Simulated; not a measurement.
# Si2Pd2Ir, a composed functional: a self-consistent calculation at fixed positions

Program: an electronic-structure code (development build), plane waves with its own PAW datasets. The cell is a known structure type with other elements put in, then strained and with its atoms displaced. It was generated, and needn't be a real material.

## Input

Lengths are in Å, energies in eV and positions fractional. Keys for the starting density, mixing and convergence are left out.

```yaml
crystal:
  lattice:
    - [0.068244, 3.981451, -0.03604]
    - [3.895909, 0.068244, -0.019719]
    - [2.004672, 2.066144, -4.69558]
  atoms:
    - { symbol: Si, position: [0.400908, 0.393269, 0.202541] }
    - { symbol: Si, position: [0.616282, 0.61431, 0.769854] }
    - { symbol: Pd, position: [0.774657, 0.232976, 0.503785] }
    - { symbol: Pd, position: [0.217902, 0.681161, 0.518265] }
    - { symbol: Ir, position: [0.00746, 0.994035, 0.997522] }
kpoints:
  mp_grid: { grid: [5, 5, 4], shift: [0.5, 0.0, 0.5] }
magnetization:
  spin_polarized: false
scf:
  occupations: { method: fermi_dirac, width: 0.0891 }
  lower_state_search: "off"
hamiltonian:
  pseudopotentials: { kind: paw }
  xc: { exchange: { slater: 0.28, pbe: 0.72 }, correlation: pbe }
basis:
  ecutwfc: 420
```

## Result

- Free energy: -26927.1842 eV per cell, -5385.4368 eV per atom (its zero depends on the PAW datasets)
- Energy extrapolated to zero smearing: -26927.1554 eV per cell
- Valence electrons: 61
- k-points at the start of the run: 50
- Spin: not polarised

Electrons near each atom are the smooth valence density's integral over a sphere (radii in Å: Si 1.40, Pd 1.40, Ir 1.40). The spheres may overlap, only waves up to 11 Å⁻¹ are summed, and the values aren't ionic charges.

| Atom | Electrons |
|---|---|
| Si 1 | 4.00 |
| Si 2 | 4.35 |
| Pd 3 | 17.77 |
| Pd 4 | 17.79 |
| Ir 5 | 15.66 |

Long-wave Fourier components of the smooth valence density, as its integral over the cell times exp(-iG·r), in electrons:

| h k l | d, Å | Re | Im |
|---|---|---|---|
| 0 0 1 | 4.667 | -15.0 | 2.37 |
| 1 0 1 | 3.684 | 5.58 | -0.30 |
| 1 0 0 | 3.637 | 13.8 | -0.29 |
| 0 1 1 | 3.606 | 12.0 | 1.07 |
| 0 1 0 | 3.582 | 4.95 | -0.64 |
| 1 1 1 | 2.832 | -9.51 | -4.68 |
| 1 -1 0 | 2.736 | -10.3 | 4.46 |
| 1 0 2 | 2.472 | 10.0 | -0.30 |
| 1 1 2 | 2.442 | 26.3 | 3.09 |
| 0 1 2 | 2.442 | 6.76 | 0.37 |
| 1 0 -1 | 2.430 | 3.86 | -0.92 |
| 0 1 -1 | 2.420 | 11.7 | 1.43 |
| 1 1 0 | 2.401 | 24.7 | 5.02 |
| 1 -1 1 | 2.366 | 25.2 | -6.23 |

This state isn't known to be the ground state.
